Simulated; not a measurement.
# B2Cl6, r2SCAN: a self-consistent calculation at fixed positions

Program: an electronic-structure code (development build), plane waves with its own PAW datasets. The cell is strained, with displaced atoms. It was generated, and needn't be a real material.

## Input

Lengths are in Å, energies in eV and positions fractional. Keys for the starting density, mixing and convergence are left out.

```yaml
crystal:
  lattice:
    - [6.373697, 0.024437, 0.13917]
    - [-3.165686, 5.278288, -0.195377]
    - [0.149664, -0.156205, 6.738994]
  atoms:
    - { symbol: B, position: [0.334301, 0.671541, 0.250315] }
    - { symbol: B, position: [0.666427, 0.328323, 0.748434] }
    - { symbol: Cl, position: [0.327422, 0.001019, 0.252981] }
    - { symbol: Cl, position: [0.333055, 0.333776, 0.749499] }
    - { symbol: Cl, position: [0.998496, 0.330794, 0.247405] }
    - { symbol: Cl, position: [0.659202, 0.993082, 0.748507] }
    - { symbol: Cl, position: [0.668728, 0.669189, 0.245581] }
    - { symbol: Cl, position: [0.005348, 0.675067, 0.745481] }
kpoints:
  mp_grid: { grid: [4, 4, 3], shift: [0.0, 0.0, 0.0] }
magnetization:
  spin_polarized: false
scf:
  occupations: { method: cold, width: 0.0168 }
  lower_state_search: "off"
hamiltonian:
  pseudopotentials: { kind: paw }
  xc: r2scan
basis:
  ecutwfc: 500
```

## Result

- Free energy: -6816.8531 eV per cell, -852.1066 eV per atom (its zero depends on the PAW datasets)
- Energy extrapolated to zero smearing: -6816.8531 eV per cell
- Valence electrons: 48
- k-points at the start of the run: 26
- Spin: not polarised

Electrons near each atom are the smooth valence density's integral over a sphere (radii in Å: B 1.15, Cl 1.28). The spheres may overlap, only waves up to 11 Å⁻¹ are summed, and the values aren't ionic charges.

| Atom | Electrons |
|---|---|
| B 1 | 2.14 |
| B 2 | 2.12 |
| Cl 3 | 6.10 |
| Cl 4 | 6.07 |
| Cl 5 | 6.08 |
| Cl 6 | 6.10 |
| Cl 7 | 6.07 |
| Cl 8 | 6.07 |

Long-wave Fourier components of the smooth valence density, as its integral over the cell times exp(-iG·r), in electrons:

| h k l | d, Å | Re | Im |
|---|---|---|---|
| 0 0 1 | 6.729 | -0.12 | 0.00 |
| 1 0 0 | 5.478 | -1.97 | -0.35 |
| 1 -1 0 | 5.433 | -1.76 | -0.12 |
| 0 1 0 | 5.286 | -1.50 | 0.36 |
| 1 -1 1 | 4.361 | 3.13 | 0.10 |
| 1 0 1 | 4.277 | -2.67 | -0.23 |
| 0 1 -1 | 4.255 | -2.75 | -0.13 |
| 1 0 -1 | 4.220 | 2.55 | 0.55 |
| 1 -1 -1 | 4.104 | -2.53 | 0.38 |
| 0 1 1 | 4.064 | 2.33 | 0.03 |
| 0 0 2 | 3.364 | -26.3 | -0.54 |
| 2 -1 0 | 3.184 | -9.12 | -0.20 |
| 1 1 0 | 3.096 | -8.63 | -0.05 |
| 1 -2 0 | 3.071 | -8.63 | -0.16 |

This state isn't known to be the ground state.
